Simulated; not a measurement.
# Ge4Hf4, r2SCAN: a self-consistent calculation at fixed positions

Program: an electronic-structure code (development build), plane waves with its own PAW datasets. The cell is a known structure type with other elements put in, at an estimated volume. It was generated, and needn't be a real material.

## Input

Lengths are in Å, energies in eV and positions fractional. Keys for the starting density, mixing and convergence are left out.

```yaml
crystal:
  lattice:
    - [5.180308, 0.0, 0.0]
    - [0.0, 5.180308, 0.0]
    - [0.0, 0.0, 5.180308]
  atoms:
    - { symbol: Ge, position: [0.845, 0.845, 0.845] }
    - { symbol: Ge, position: [0.655, 0.155, 0.345] }
    - { symbol: Ge, position: [0.345, 0.655, 0.155] }
    - { symbol: Ge, position: [0.155, 0.345, 0.655] }
    - { symbol: Hf, position: [0.155, 0.155, 0.155] }
    - { symbol: Hf, position: [0.345, 0.845, 0.655] }
    - { symbol: Hf, position: [0.655, 0.345, 0.845] }
    - { symbol: Hf, position: [0.845, 0.655, 0.345] }
kpoints:
  mp_grid: { grid: [4, 4, 4], shift: [0.5, 0.5, 0.5] }
magnetization:
  spin_polarized: false
scf:
  occupations: { method: fermi_dirac }
  lower_state_search: "off"
hamiltonian:
  pseudopotentials: { kind: paw }
  xc: r2scan
basis:
  ecutwfc: 500
```

## Result

- Free energy: -80147.1525 eV per cell, -10018.3941 eV per atom (its zero depends on the PAW datasets)
- Energy extrapolated to zero smearing: -80147.0496 eV per cell
- Valence electrons: 160
- k-points at the start of the run: 4
- Spin: not polarised

Electrons near each atom are the smooth valence density's integral over a sphere (radii in Å: Ge 1.40, Hf 1.40). The spheres may overlap, only waves up to 11 Å⁻¹ are summed, and the values aren't ionic charges.

| Atom | Electrons |
|---|---|
| Ge 1 | 13.29 |
| Ge 2 | 13.29 |
| Ge 3 | 13.29 |
| Ge 4 | 13.29 |
| Hf 5 | 24.16 |
| Hf 6 | 24.16 |
| Hf 7 | 24.16 |
| Hf 8 | 24.16 |

Long-wave Fourier components of the smooth valence density, as the integral over the cell of the density times exp(-iG·r), in electrons:

| h k l | d, Å | Re | Im |
|---|---|---|---|
| 0 1 1 | 3.663 | 0.00 | -16.4 |
| 0 1 -1 | 3.663 | 0.00 | -16.4 |
| 1 0 1 | 3.663 | 0.00 | -16.4 |
| 1 0 -1 | 3.663 | 0.00 | 16.4 |
| 1 1 0 | 3.663 | 0.00 | -16.4 |
| 1 -1 0 | 3.663 | 0.00 | -16.4 |
| 1 1 1 | 2.991 | 19.2 | 17.3 |
| 1 1 -1 | 2.991 | 19.2 | -17.3 |
| 1 -1 1 | 2.991 | 19.2 | -17.3 |
| 1 -1 -1 | 2.991 | 19.2 | 17.3 |
| 0 0 2 | 2.590 | -36.0 | 0.00 |
| 0 2 0 | 2.590 | -36.0 | 0.00 |
| 2 0 0 | 2.590 | -36.0 | 0.00 |
| 0 1 2 | 2.317 | 0.00 | -12.4 |

This state isn't known to be the ground state.
